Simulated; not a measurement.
# PtSn2, a composed functional: a self-consistent calculation at fixed positions

Program: an electronic-structure code (development build), plane waves with its own PAW datasets. The cell is a known structure type with other elements put in, at an estimated volume. It was generated, and needn't be a real material.

## Input

Lengths are in Å, energies in eV and positions fractional. Keys for the starting density, mixing and convergence are left out.

```yaml
crystal:
  lattice:
    - [0.0, 3.406267, 3.406267]
    - [3.406267, 0.0, 3.406267]
    - [3.406267, 3.406267, 0.0]
  atoms:
    - { symbol: Pt, position: [0.0, 0.0, 0.0] }
    - { symbol: Sn, position: [0.25, 0.25, 0.25] }
    - { symbol: Sn, position: [0.75, 0.75, 0.75] }
kpoints:
  mp_grid: { grid: [5, 5, 5], shift: [0.0, 0.0, 0.0] }
magnetization:
  spin_polarized: false
scf:
  occupations: { method: methfessel_paxton, width: 0.1123 }
  lower_state_search: "off"
hamiltonian:
  pseudopotentials: { kind: paw }
  xc: { exchange: { slater: 0.23, pbe: 0.77 }, correlation: pbesol }
basis:
  ecutwfc: 420
```

## Result

- Free energy: -24429.2163 eV per cell, -8143.0721 eV per atom (its zero depends on the PAW datasets)
- Energy extrapolated to zero smearing: -24429.2121 eV per cell
- Valence electrons: 46
- k-points at the start of the run: 10
- Spin: not polarised

Electrons near each atom are the smooth valence density's integral over a sphere (radii in Å: Pt 1.40, Sn 1.40). The spheres may overlap, only waves up to 11 Å⁻¹ are summed, and the values aren't ionic charges.

| Atom | Electrons |
|---|---|
| Pt 1 | 16.87 |
| Sn 2 | 12.11 |
| Sn 3 | 12.11 |

Long-wave Fourier components of the smooth valence density, as its integral over the cell times exp(-iG·r), in electrons:

| h k l | d, Å | Re | Im |
|---|---|---|---|
| 1 1 1 | 3.933 | 13.3 | 0.00 |
| 0 0 1 | 3.933 | 13.3 | 0.00 |
| 0 1 0 | 3.933 | 13.3 | 0.00 |
| 1 0 0 | 3.933 | 13.3 | 0.00 |
| 0 1 1 | 3.406 | -5.86 | 0.00 |
| 1 0 1 | 3.406 | -5.86 | 0.00 |
| 1 1 0 | 3.406 | -5.86 | 0.00 |
| 1 1 2 | 2.409 | 21.5 | 0.00 |
| 1 2 1 | 2.409 | 21.5 | 0.00 |
| 1 -1 0 | 2.409 | 21.5 | 0.00 |
| 2 1 1 | 2.409 | 21.5 | 0.00 |
| 0 1 -1 | 2.409 | 21.5 | 0.00 |
| 1 0 -1 | 2.409 | 21.5 | 0.00 |
| 0 1 2 | 2.054 | 6.57 | 0.00 |

This state isn't known to be the ground state.
